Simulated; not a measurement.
# S4Cs2Fe2, a composed functional +U: a self-consistent calculation at fixed positions

Program: an electronic-structure code (development build), plane waves with its own PAW datasets. The cell is strained, with displaced atoms. It was generated, and needn't be a real material.

## Input

Lengths are in Å, energies in eV and positions fractional. Keys for the starting density, mixing and convergence are left out.

```yaml
crystal:
  lattice:
    - [0.016314, 0.024319, 5.510811]
    - [7.386873, -0.041979, 0.021461]
    - [3.650188, 5.955438, -2.717933]
  atoms:
    - { symbol: S, position: [0.987751, 0.231886, 0.010601] }
    - { symbol: S, position: [0.007988, 0.76986, 0.995445] }
    - { symbol: Cs, position: [0.368819, 0.659456, 0.69095] }
    - { symbol: Cs, position: [0.678128, 0.314245, 0.337575] }
    - { symbol: Fe, position: [0.236607, 0.006244, 0.970989] }
    - { symbol: Fe, position: [0.746345, 0.030319, 0.991554] }
    - { symbol: S, position: [0.643669, 0.857389, 0.294729] }
    - { symbol: S, position: [0.345991, 0.119044, 0.72055] }
kpoints:
  mp_grid: { grid: [4, 3, 3], shift: [0.5, 0.0, 0.5] }
magnetization:
  spin_polarized: false
scf:
  occupations: { method: fermi_dirac }
  lower_state_search: "off"
hamiltonian:
  pseudopotentials: { kind: paw }
  xc:
    exchange: { pbe: { weight: 1.0, kappa: 0.525, mu: 0.2745 } }
    correlation: { pbe: { weight: 1.0, beta: 0.0711 } }
  hubbard:
    projectors: all-electron-ortho-atomic
    sites: [{ species: Fe, l: d, u_eff: 2.5 }]
total_charge: 2
basis:
  ecutwfc: 420
```

## Result

- Free energy: -24037.3383 eV per cell, -3004.6673 eV per atom (its zero depends on the PAW datasets)
- Energy extrapolated to zero smearing: -24037.2067 eV per cell
- Valence electrons: 72
- k-points at the start of the run: 18
- Spin: not polarised

Electrons near each atom are the smooth valence density's integral over a sphere (radii in Å: S 1.32, Cs 1.40, Fe 1.40). The spheres may overlap, only waves up to 11 Å⁻¹ are summed, and the values aren't ionic charges.

| Atom | Electrons |
|---|---|
| S 1 | 5.27 |
| S 2 | 5.13 |
| Cs 3 | 6.62 |
| Cs 4 | 6.62 |
| Fe 5 | 16.15 |
| Fe 6 | 16.00 |
| S 7 | 5.06 |
| S 8 | 5.43 |

Eigenvalues of the Hubbard occupation matrices (for one spin):

- Fe 5 3d: 0.51 0.56 0.67 0.81 0.83
- Fe 6 3d: 0.51 0.54 0.68 0.82 0.83

Long-wave Fourier components of the smooth valence density, as its integral over the cell times exp(-iG·r), in electrons:

| h k l | d, Å | Re | Im |
|---|---|---|---|
| 0 1 0 | 6.320 | 30.6 | -3.31 |
| 0 1 1 | 6.255 | 27.3 | 0.24 |
| 0 0 1 | 5.988 | 30.3 | 3.79 |
| 1 0 0 | 5.023 | -2.05 | 1.00 |
| 1 0 -1 | 4.989 | -3.54 | 0.16 |
| 1 1 0 | 4.429 | 6.66 | -1.68 |
| 1 -1 -1 | 4.404 | -0.70 | -1.67 |
| 0 2 1 | 3.693 | 32.7 | -1.25 |
| 1 -1 0 | 3.572 | -3.21 | 0.63 |
| 1 1 1 | 3.562 | 4.65 | 0.76 |
| 1 1 -1 | 3.561 | -1.07 | -0.15 |
| 0 1 -1 | 3.529 | 27.3 | -4.99 |
| 1 -1 -2 | 3.524 | -6.13 | 0.56 |
| 0 1 2 | 3.495 | 25.7 | 2.28 |

This state isn't known to be the ground state.
